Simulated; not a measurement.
# Ni2O2Cl2, HSE06: a self-consistent calculation at fixed positions

Program: an electronic-structure code (development build), plane waves with its own PAW datasets. The cell is a known structure type with other elements put in, at an estimated volume. It was generated, and needn't be a real material.

## Input

Lengths are in Å, energies in eV and positions fractional. Keys for the starting density, mixing and convergence are left out.

```yaml
crystal:
  lattice:
    - [3.74532039, 0.0, 0.0]
    - [0.0, 7.94007809, 0.0]
    - [0.0, 0.0, 3.29588206]
  atoms:
    - { symbol: Ni, position: [0.0, 0.097, 0.5], spin: 2.0 }
    - { symbol: Ni, position: [0.5, 0.903, 0.0], spin: 2.0 }
    - { symbol: O, position: [0.0, 0.917, 0.0] }
    - { symbol: O, position: [0.5, 0.083, 0.5] }
    - { symbol: Cl, position: [0.0, 0.305, 0.0] }
    - { symbol: Cl, position: [0.5, 0.695, 0.5] }
kpoints:
  mp_grid: { grid: [5, 3, 6], shift: [0, 0, 0] }
magnetization:
  spin_polarized: true
scf:
  occupations: { method: fermi_dirac }
hamiltonian:
  pseudopotentials: { kind: paw }
  xc: hse06
basis:
  ecutwfc: 420
```

## Result

- Free energy: -14969.0457 eV per cell, -2494.8410 eV per atom (its zero depends on the PAW datasets)
- Energy extrapolated to zero smearing: -14969.0199 eV per cell
- Valence electrons: 62
- k-points at the start of the run: 24
- Spin: collinear
- Total spin moment of the cell: about 2.0 μB

Electrons near each atom are the smooth valence density's integral over a sphere (radii in Å: Ni 1.38, O 0.95, Cl 1.28). The spheres may overlap, only waves up to 11 Å⁻¹ are summed, and the values aren't ionic charges. The spin moments are the program's own, from other spheres that don't overlap.

| Atom | Electrons | Spin moment, μB |
|---|---|---|
| Ni 1 | 17.88 | 1.17 |
| Ni 2 | 17.88 | 1.17 |
| O 3 | 5.67 | -0.14 |
| O 4 | 5.67 | -0.14 |
| Cl 5 | 6.17 | -0.07 |
| Cl 6 | 6.17 | -0.07 |

Long-wave Fourier components of the smooth valence density, as its integral over the cell times exp(-iG·r), in electrons:

| h k l | d, Å | Re | Im |
|---|---|---|---|
| 0 1 0 | 7.940 | 33.6 | 0.00 |
| 0 2 0 | 3.970 | 8.02 | 0.00 |
| 1 1 0 | 3.387 | 0.00 | -18.9 |
| 1 -1 0 | 3.387 | 0.00 | 18.9 |
| 0 1 1 | 3.044 | 0.00 | 13.1 |
| 0 1 -1 | 3.044 | 0.00 | 13.1 |
| 1 2 0 | 2.724 | 0.00 | -13.2 |
| 1 -2 0 | 2.724 | 0.00 | 13.2 |
| 0 3 0 | 2.647 | -1.55 | 0.00 |
| 0 2 1 | 2.536 | 0.00 | 33.1 |
| 0 2 -1 | 2.536 | 0.00 | 33.1 |
| 1 0 1 | 2.474 | -11.6 | 0.00 |
| 1 0 -1 | 2.474 | -11.6 | 0.00 |
| 1 1 1 | 2.362 | -14.4 | 0.00 |

This state isn't known to be the ground state.
